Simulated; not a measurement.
# Ca3Li3Pb3, r2SCAN with spin-orbit coupling: a self-consistent calculation at fixed positions

Program: an electronic-structure code (development build), plane waves with its own PAW datasets. The cell is strained, with displaced atoms. It was generated, and needn't be a real material.

## Input

Lengths are in Å, energies in eV and positions fractional. Keys for the starting density, mixing and convergence are left out.

```yaml
crystal:
  lattice:
    - [2.531342, 4.334695, -0.08468]
    - [-2.417413, 4.268918, -0.042215]
    - [-0.094604, -0.163219, 10.937374]
  atoms:
    - { symbol: Ca, position: [0.980284, 0.989365, 0.332552] }
    - { symbol: Ca, position: [0.981123, 0.00778, 0.662089] }
    - { symbol: Ca, position: [0.995557, 0.005796, 0.997147] }
    - { symbol: Li, position: [0.657356, 0.676052, 0.209785] }
    - { symbol: Li, position: [0.671513, 0.65421, 0.794579] }
    - { symbol: Li, position: [0.323555, 0.334145, 0.504893] }
    - { symbol: Pb, position: [0.322703, 0.339011, 0.150924] }
    - { symbol: Pb, position: [0.336438, 0.327877, 0.841118] }
    - { symbol: Pb, position: [0.646028, 0.691001, 0.490701] }
kpoints:
  mp_grid: { grid: [4, 4, 2], shift: [0.5, 0.5, 0.0] }
magnetization:
  noncollinear: true
  spin_orbit: true
scf:
  occupations: { method: fermi_dirac }
hamiltonian:
  pseudopotentials: { kind: paw_fr }
  xc: r2scan
basis:
  ecutwfc: 500
```

## Result

- Free energy: -41746.7118 eV per cell, -4638.5235 eV per atom (its zero depends on the PAW datasets)
- Energy extrapolated to zero smearing: -41746.6681 eV per cell
- Valence electrons: 81
- k-points at the start of the run: 16
- Spin: spinor wavefunctions, with every site's spin moment under 0.01 μB

Electrons near each atom are the smooth valence density's integral over a sphere (radii in Å: Ca 1.40, Li 1.40, Pb 1.40). The spheres may overlap, only waves up to 11 Å⁻¹ are summed, and the values aren't ionic charges.

| Atom | Electrons |
|---|---|
| Ca 1 | 8.38 |
| Ca 2 | 8.37 |
| Ca 3 | 8.37 |
| Li 4 | 2.64 |
| Li 5 | 2.63 |
| Li 6 | 2.64 |
| Pb 7 | 12.18 |
| Pb 8 | 12.19 |
| Pb 9 | 12.23 |

Long-wave Fourier components of the smooth valence density, as its integral over the cell times exp(-iG·r), in electrons:

| h k l | d, Å | Re | Im |
|---|---|---|---|
| 0 0 1 | 10.933 | 0.13 | -0.33 |
| 0 0 2 | 5.466 | 1.55 | 0.92 |
| 1 0 0 | 4.337 | 2.01 | -5.98 |
| 1 1 0 | 4.299 | 1.97 | 8.36 |
| 0 1 0 | 4.240 | 4.06 | -6.20 |
| 1 0 -1 | 4.073 | 0.62 | -15.0 |
| 1 1 -1 | 4.042 | 0.04 | 13.6 |
| 1 0 1 | 3.992 | 1.38 | -15.3 |
| 1 1 1 | 3.962 | -0.14 | 14.2 |
| 0 1 -1 | 3.954 | -3.49 | -16.1 |
| 0 1 1 | 3.953 | 0.39 | -15.5 |
| 0 0 3 | 3.644 | -12.5 | -1.63 |
| 1 0 -2 | 3.447 | 0.67 | 8.06 |
| 1 1 -2 | 3.429 | -0.93 | -8.63 |

This state isn't known to be the ground state.
